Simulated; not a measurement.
# B2Tb, r2SCAN: a self-consistent calculation at fixed positions

Program: an electronic-structure code (development build), plane waves with its own PAW datasets. The cell is strained, with displaced atoms. It was generated, and needn't be a real material.

## Input

Lengths are in Å, energies in eV and positions fractional. Keys for the starting density, mixing and convergence are left out.

```yaml
crystal:
  lattice:
    - [3.416487, -0.061041, 0.051789]
    - [-1.761107, 2.937344, 0.009555]
    - [0.061098, 0.048292, 3.861902]
  atoms:
    - { symbol: B, position: [0.368729, 0.717488, 0.510622] }
    - { symbol: B, position: [0.679447, 0.371354, 0.548008] }
    - { symbol: Tb, position: [0.025635, 0.997632, 0.997597] }
kpoints:
  mp_grid: { grid: [6, 6, 5], shift: [0.0, 0.0, 0.0] }
magnetization:
  spin_polarized: false
scf:
  occupations: { method: tetrahedron }
hamiltonian:
  pseudopotentials: { kind: paw }
  xc: r2scan
basis:
  ecutwfc: 500
```

## Result

- Free energy: -10265.5665 eV per cell, -3421.8555 eV per atom (its zero depends on the PAW datasets)
- Valence electrons: 25
- k-points at the start of the run: 92
- Spin: not polarised

Electrons near each atom are the smooth valence density's integral over a sphere (radii in Å: B 1.15, Tb 1.40). The spheres may overlap, only waves up to 11 Å⁻¹ are summed, and the values aren't ionic charges.

| Atom | Electrons |
|---|---|
| B 1 | 2.84 |
| B 2 | 2.88 |
| Tb 3 | 16.97 |

Long-wave Fourier components of the smooth valence density, as the integral over the cell of the density times exp(-iG·r), in electrons:

| h k l | d, Å | Re | Im |
|---|---|---|---|
| 0 0 1 | 3.860 | 9.97 | 0.94 |
| 1 -1 0 | 2.991 | 10.0 | -2.21 |
| 0 1 0 | 2.905 | 10.1 | 0.53 |
| 1 0 0 | 2.897 | 9.59 | -1.57 |
| 1 -1 1 | 2.381 | 10.3 | -1.55 |
| 1 0 1 | 2.362 | 9.93 | -1.63 |
| 0 1 1 | 2.350 | 10.1 | -0.18 |
| 1 -1 -1 | 2.348 | 9.62 | -1.53 |
| 0 1 -1 | 2.293 | 9.55 | -0.04 |
| 1 0 -1 | 2.274 | 9.80 | -1.51 |
| 0 0 2 | 1.930 | 7.77 | -0.03 |
| 1 -2 0 | 1.711 | 6.13 | -1.01 |
| 2 -1 0 | 1.707 | 5.91 | -1.96 |
| 1 1 0 | 1.658 | 5.75 | -0.91 |

This state isn't known to be the ground state. Spin polarisation was switched off, and a magnetic state may lie much lower.
